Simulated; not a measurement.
# CaTe, r2SCAN: a self-consistent calculation at fixed positions

Program: an electronic-structure code (development build), plane waves with its own PAW datasets. The cell matches entry 1010881 of the Crystallography Open Database, at 1.010 times its volume per atom.

## Input

Lengths are in Å, energies in eV and positions fractional. Keys for the starting density, mixing and convergence are left out.

```yaml
crystal:
  lattice:
    - [0.0, 3.18284175, 3.18284175]
    - [3.18284175, 0.0, 3.18284175]
    - [3.18284175, 3.18284175, 0.0]
  atoms:
    - { symbol: Ca, position: [0.0, 0.0, 0.0] }
    - { symbol: Te, position: [0.5, 0.5, 0.5] }
kpoints:
  mp_grid: { grid: [5, 5, 5], shift: [0.0, 0.0, 0.0] }
magnetization:
  spin_polarized: false
scf:
  occupations: { method: fermi_dirac }
  lower_state_search: "off"
hamiltonian:
  pseudopotentials: { kind: paw }
  xc: r2scan
basis:
  ecutwfc: 500
```

## Result

- Free energy: -8820.3428 eV per cell, -4410.1714 eV per atom (its zero depends on the PAW datasets)
- Energy extrapolated to zero smearing: -8820.3428 eV per cell
- Valence electrons: 26
- k-points at the start of the run: 10
- Spin: not polarised

Electrons near each atom are the smooth valence density's integral over a sphere (radii in Å: Ca 1.40, Te 1.40). The spheres may overlap, only waves up to 11 Å⁻¹ are summed, and the values aren't ionic charges.

| Atom | Electrons |
|---|---|
| Ca 1 | 8.36 |
| Te 2 | 14.27 |

Long-wave Fourier components of the smooth valence density, as its integral over the cell times exp(-iG·r), in electrons:

| h k l | d, Å | Re | Im |
|---|---|---|---|
| 1 1 1 | 3.675 | -4.64 | 0.00 |
| 0 0 1 | 3.675 | -4.64 | 0.00 |
| 0 1 0 | 3.675 | -4.64 | 0.00 |
| 1 0 0 | 3.675 | -4.64 | 0.00 |
| 0 1 1 | 3.183 | 15.8 | 0.00 |
| 1 0 1 | 3.183 | 15.8 | 0.00 |
| 1 1 0 | 3.183 | 15.8 | 0.00 |
| 1 1 2 | 2.251 | 11.1 | 0.00 |
| 1 -1 0 | 2.251 | 11.1 | 0.00 |
| 0 1 -1 | 2.251 | 11.1 | 0.00 |
| 1 0 -1 | 2.251 | 11.1 | 0.00 |
| 1 2 1 | 2.251 | 11.1 | 0.00 |
| 2 1 1 | 2.251 | 11.1 | 0.00 |
| 0 1 2 | 1.919 | -2.19 | 0.00 |

This state isn't known to be the ground state.
